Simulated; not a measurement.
# Na8Se4, r2SCAN: a self-consistent calculation at fixed positions

Program: an electronic-structure code (development build), plane waves with its own PAW datasets. The cell is disordered. It was generated, and needn't be a real material.

## Input

Lengths are in Å, energies in eV and positions fractional. Keys for the starting density, mixing and convergence are left out.

```yaml
crystal:
  lattice:
    - [6.236009, 1.301443, 0.727295]
    - [-0.804605, 7.294155, 1.685865]
    - [1.533932, -0.554002, 7.069235]
  atoms:
    - { symbol: Na, position: [0.452684, 0.954363, 0.071365] }
    - { symbol: Na, position: [0.267533, 0.725298, 0.475369] }
    - { symbol: Na, position: [0.861361, 0.674921, 0.865703] }
    - { symbol: Na, position: [0.936869, 0.909012, 0.178481] }
    - { symbol: Na, position: [0.775256, 0.260258, 0.916697] }
    - { symbol: Na, position: [0.577013, 0.36422, 0.551337] }
    - { symbol: Na, position: [0.358049, 0.618801, 0.887956] }
    - { symbol: Na, position: [0.602166, 0.93736, 0.604814] }
    - { symbol: Se, position: [0.126863, 0.075953, 0.625072] }
    - { symbol: Se, position: [0.384482, 0.412476, 0.239596] }
    - { symbol: Se, position: [0.021536, 0.416199, 0.534152] }
    - { symbol: Se, position: [0.092737, 0.270969, 0.129678] }
kpoints:
  mp_grid: { grid: [3, 3, 3], shift: [0.5, 0.0, 0.5] }
magnetization:
  spin_polarized: false
scf:
  occupations: { method: fermi_dirac }
  lower_state_search: "off"
hamiltonian:
  pseudopotentials: { kind: paw }
  xc: r2scan
basis:
  ecutwfc: 500
```

## Result

- Free energy: -33824.0158 eV per cell, -2818.6680 eV per atom (its zero depends on the PAW datasets)
- Energy extrapolated to zero smearing: -33823.9424 eV per cell
- Valence electrons: 136
- k-points at the start of the run: 14
- Spin: not polarised

Electrons near each atom are the smooth valence density's integral over a sphere (radii in Å: Na 1.40, Se 1.40). The spheres may overlap, only waves up to 11 Å⁻¹ are summed, and the values aren't ionic charges.

| Atom | Electrons |
|---|---|
| Na 1 | 8.26 |
| Na 2 | 8.30 |
| Na 3 | 8.24 |
| Na 4 | 8.23 |
| Na 5 | 8.29 |
| Na 6 | 8.23 |
| Na 7 | 8.28 |
| Na 8 | 8.23 |
| Se 9 | 14.89 |
| Se 10 | 14.97 |
| Se 11 | 14.97 |
| Se 12 | 14.92 |

Long-wave Fourier components of the smooth valence density, as the integral over the cell of the density times exp(-iG·r), in electrons:

| h k l | d, Å | Re | Im |
|---|---|---|---|
| 0 1 0 | 7.446 | -8.92 | -20.3 |
| 0 0 1 | 6.891 | -6.29 | -0.85 |
| 1 0 0 | 6.092 | 12.5 | -20.7 |
| 1 0 1 | 5.410 | -19.0 | 12.9 |
| 0 1 1 | 5.303 | -6.36 | 9.26 |
| 1 1 0 | 4.928 | -0.65 | -7.76 |
| 0 1 -1 | 4.843 | 13.7 | -3.95 |
| 1 1 1 | 4.721 | 15.0 | 4.12 |
| 1 -1 0 | 4.528 | 6.63 | 19.3 |
| 1 -1 1 | 4.098 | 15.5 | -11.6 |
| 1 0 -1 | 4.021 | 10.7 | 4.64 |
| 0 2 0 | 3.723 | 2.66 | 23.1 |
| 1 1 -1 | 3.544 | -16.2 | 1.73 |
| 1 -1 -1 | 3.533 | -2.81 | 19.3 |

This state isn't known to be the ground state.
